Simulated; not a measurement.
# Cs2S4Cu6, revPBE with spin-orbit coupling: a self-consistent calculation at fixed positions

Program: an electronic-structure code (development build), plane waves with its own PAW datasets. The cell is a known structure type with other elements put in, at an estimated volume. It was generated, and needn't be a real material.

## Input

Lengths are in Å, energies in eV and positions fractional. Keys for the starting density, mixing and convergence are left out.

```yaml
crystal:
  lattice:
    - [0.0, 4.089843, 0.0]
    - [7.647771, -2.044922, 0.0]
    - [3.317993, 0.0, -7.816688]
  atoms:
    - { symbol: Cs, position: [0.1356, 0.2712, 0.9572] }
    - { symbol: Cs, position: [0.8644, 0.7288, 0.0428] }
    - { symbol: S, position: [0.1924, 0.3848, 0.3167] }
    - { symbol: S, position: [0.8076, 0.6152, 0.6833] }
    - { symbol: Cu, position: [0.5954, 0.1908, 0.3527] }
    - { symbol: Cu, position: [0.4046, 0.8092, 0.6473] }
    - { symbol: Cu, position: [0.6886, 0.3772, 0.5752] }
    - { symbol: Cu, position: [0.3114, 0.6228, 0.4248] }
    - { symbol: Cu, position: [0.0564, 0.1128, 0.6028] }
    - { symbol: Cu, position: [0.9436, 0.8872, 0.3972] }
    - { symbol: S, position: [0.5215, 0.043, 0.7658] }
    - { symbol: S, position: [0.4785, 0.957, 0.2342] }
kpoints:
  mp_grid: { grid: [5, 3, 3], shift: [0.5, 0.5, 0.5] }
magnetization:
  noncollinear: true
  spin_orbit: true
scf:
  occupations: { method: fermi_dirac }
hamiltonian:
  pseudopotentials: { kind: paw_fr }
  xc: revpbe
basis:
  ecutwfc: 420
```

## Result

- Free energy: -54761.9956 eV per cell, -4563.4996 eV per atom (its zero depends on the PAW datasets)
- Energy extrapolated to zero smearing: -54761.9947 eV per cell
- Valence electrons: 156
- k-points at the start of the run: 23
- Spin: spinor wavefunctions, with every site's spin moment under 0.01 μB

Electrons near each atom are the smooth valence density's integral over a sphere (radii in Å: Cs 1.40, S 1.32, Cu 1.40). The spheres may overlap, only waves up to 11 Å⁻¹ are summed, and the values aren't ionic charges.

| Atom | Electrons |
|---|---|
| Cs 1 | 6.77 |
| Cs 2 | 6.77 |
| S 3 | 5.33 |
| S 4 | 5.33 |
| Cu 5 | 18.38 |
| Cu 6 | 18.38 |
| Cu 7 | 18.40 |
| Cu 8 | 18.40 |
| Cu 9 | 18.41 |
| Cu 10 | 18.41 |
| S 11 | 5.39 |
| S 12 | 5.39 |

Long-wave Fourier components of the smooth valence density, as the integral over the cell of the density times exp(-iG·r), in electrons:

| h k l | d, Å | Re | Im |
|---|---|---|---|
| 0 0 1 | 7.817 | -72.1 | 0.00 |
| 0 1 0 | 7.040 | 15.0 | 0.00 |
| 0 1 1 | 6.690 | -5.35 | 0.00 |
| 0 1 -1 | 4.439 | -2.90 | 0.00 |
| 0 1 2 | 4.180 | -15.1 | 0.00 |
| 1 0 0 | 3.928 | -7.25 | 0.00 |
| 1 -1 0 | 3.928 | -7.25 | 0.00 |
| 0 0 2 | 3.908 | 14.1 | 0.00 |
| 0 2 1 | 3.816 | -1.65 | 0.00 |
| 1 0 1 | 3.674 | 8.47 | 0.00 |
| 1 -1 -1 | 3.674 | 8.47 | 0.00 |
| 0 2 0 | 3.520 | -18.2 | 0.00 |
| 1 0 -1 | 3.365 | 3.14 | 0.00 |
| 1 -1 1 | 3.365 | 3.14 | 0.00 |

This state isn't known to be the ground state.
